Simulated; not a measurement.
# TeCs, r2SCAN: a self-consistent calculation at fixed positions

Program: an electronic-structure code (development build), plane waves with its own PAW datasets. The cell is a crystal's, with a point defect. It was generated, and needn't be a real material.

## Input

Lengths are in Å, energies in eV and positions fractional. Keys for the starting density, mixing and convergence are left out.

```yaml
crystal:
  lattice:
    - [-0.000151, 3.423145, 3.423247]
    - [3.42323, -9.0e-05, 3.423186]
    - [3.423277, 3.423131, -0.000137]
  atoms:
    - { symbol: Te, position: [0.994658, 0.016064, 0.026363] }
    - { symbol: Cs, position: [0.511933, 0.542937, 0.499767] }
kpoints:
  mp_grid: { grid: [5, 5, 5], shift: [0.0, 0.0, 0.0] }
magnetization:
  spin_polarized: false
scf:
  occupations: { method: fermi_dirac, width: 0.0316 }
  lower_state_search: "off"
hamiltonian:
  pseudopotentials: { kind: paw }
  xc: r2scan
basis:
  ecutwfc: 500
```

## Result

- Free energy: -12681.1204 eV per cell, -6340.5602 eV per atom (its zero depends on the PAW datasets)
- Energy extrapolated to zero smearing: -12681.1126 eV per cell
- Valence electrons: 25
- k-points at the start of the run: 63
- Spin: not polarised

Electrons near each atom are the smooth valence density's integral over a sphere (radii in Å: Te 1.40, Cs 1.40). The spheres may overlap, only waves up to 11 Å⁻¹ are summed, and the values aren't ionic charges.

| Atom | Electrons |
|---|---|
| Te 1 | 14.13 |
| Cs 2 | 6.74 |

Long-wave Fourier components of the smooth valence density, as the integral over the cell of the density times exp(-iG·r), in electrons:

| h k l | d, Å | Re | Im |
|---|---|---|---|
| 1 0 0 | 3.953 | 6.95 | 0.73 |
| 0 0 1 | 3.953 | 6.78 | -1.90 |
| 0 1 0 | 3.953 | 7.05 | 0.06 |
| 1 1 1 | 3.953 | 6.90 | -1.12 |
| 0 1 1 | 3.423 | 13.8 | -3.76 |
| 1 1 0 | 3.423 | 14.0 | -1.97 |
| 1 0 1 | 3.423 | 14.2 | -1.66 |
| 1 0 -1 | 2.421 | 9.03 | 1.37 |
| 1 -1 0 | 2.421 | 9.08 | 1.33 |
| 0 1 -1 | 2.421 | 9.10 | 0.06 |
| 1 2 1 | 2.421 | 8.47 | -3.41 |
| 1 1 2 | 2.421 | 8.49 | -3.48 |
| 2 1 1 | 2.421 | 8.89 | -2.16 |
| 1 -1 -1 | 2.064 | 5.16 | 1.68 |

This state isn't known to be the ground state.
